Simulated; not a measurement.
# SiLi2Ga2, r2SCAN: a self-consistent calculation at fixed positions

Program: an electronic-structure code (development build), plane waves with its own PAW datasets. The cell is a crystal's, with a point defect. It was generated, and needn't be a real material.

## Input

Lengths are in Å, energies in eV and positions fractional. Keys for the starting density, mixing and convergence are left out.

```yaml
crystal:
  lattice:
    - [-3.168271, 5.760128, 3.061999]
    - [3.061325, -0.055162, 3.065377]
    - [3.050949, 2.843796, -0.044787]
  atoms:
    - { symbol: Si, position: [0.748252, 0.250772, 0.514348] }
    - { symbol: Li, position: [0.995624, 0.994074, 0.008327] }
    - { symbol: Li, position: [0.504091, 0.502947, 0.001829] }
    - { symbol: Ga, position: [0.129673, 0.393068, 0.237452] }
    - { symbol: Ga, position: [0.620753, 0.887028, 0.243516] }
kpoints:
  mp_grid: { grid: [3, 5, 5], shift: [0.0, 0.0, 0.0] }
magnetization:
  spin_polarized: false
scf:
  occupations: { method: gaussian, width: 0.1622 }
  lower_state_search: "off"
hamiltonian:
  pseudopotentials: { kind: paw }
  xc: r2scan
basis:
  ecutwfc: 500
```

## Result

- Free energy: -8629.1233 eV per cell, -1725.8247 eV per atom (its zero depends on the PAW datasets)
- Energy extrapolated to zero smearing: -8629.1189 eV per cell
- Valence electrons: 36
- k-points at the start of the run: 38
- Spin: not polarised

Electrons near each atom are the smooth valence density's integral over a sphere (radii in Å: Si 1.40, Li 1.40, Ga 1.40). The spheres may overlap, only waves up to 11 Å⁻¹ are summed, and the values aren't ionic charges.

| Atom | Electrons |
|---|---|
| Si 1 | 3.16 |
| Li 2 | 2.70 |
| Li 3 | 2.72 |
| Ga 4 | 11.77 |
| Ga 5 | 12.03 |

Long-wave Fourier components of the smooth valence density, as its integral over the cell times exp(-iG·r), in electrons:

| h k l | d, Å | Re | Im |
|---|---|---|---|
| 1 0 0 | 6.996 | -0.54 | 2.85 |
| 0 1 0 | 3.707 | -0.22 | -1.28 |
| 0 1 1 | 3.651 | 0.18 | 1.66 |
| 1 0 1 | 3.508 | -0.24 | -1.35 |
| 1 -1 0 | 3.504 | 0.51 | 19.5 |
| 2 0 0 | 3.498 | 2.29 | -19.5 |
| 0 0 1 | 3.484 | 3.54 | -19.5 |
| 1 1 1 | 3.417 | 3.07 | 19.4 |
| 1 1 0 | 3.086 | -13.5 | 1.81 |
| 1 -1 -1 | 3.082 | -13.6 | -0.39 |
| 2 0 1 | 2.875 | -13.3 | -1.19 |
| 1 0 -1 | 2.835 | 0.60 | -1.32 |
| 2 -1 0 | 2.763 | 0.46 | -1.09 |
| 2 1 1 | 2.700 | 0.57 | -1.16 |

This state isn't known to be the ground state.
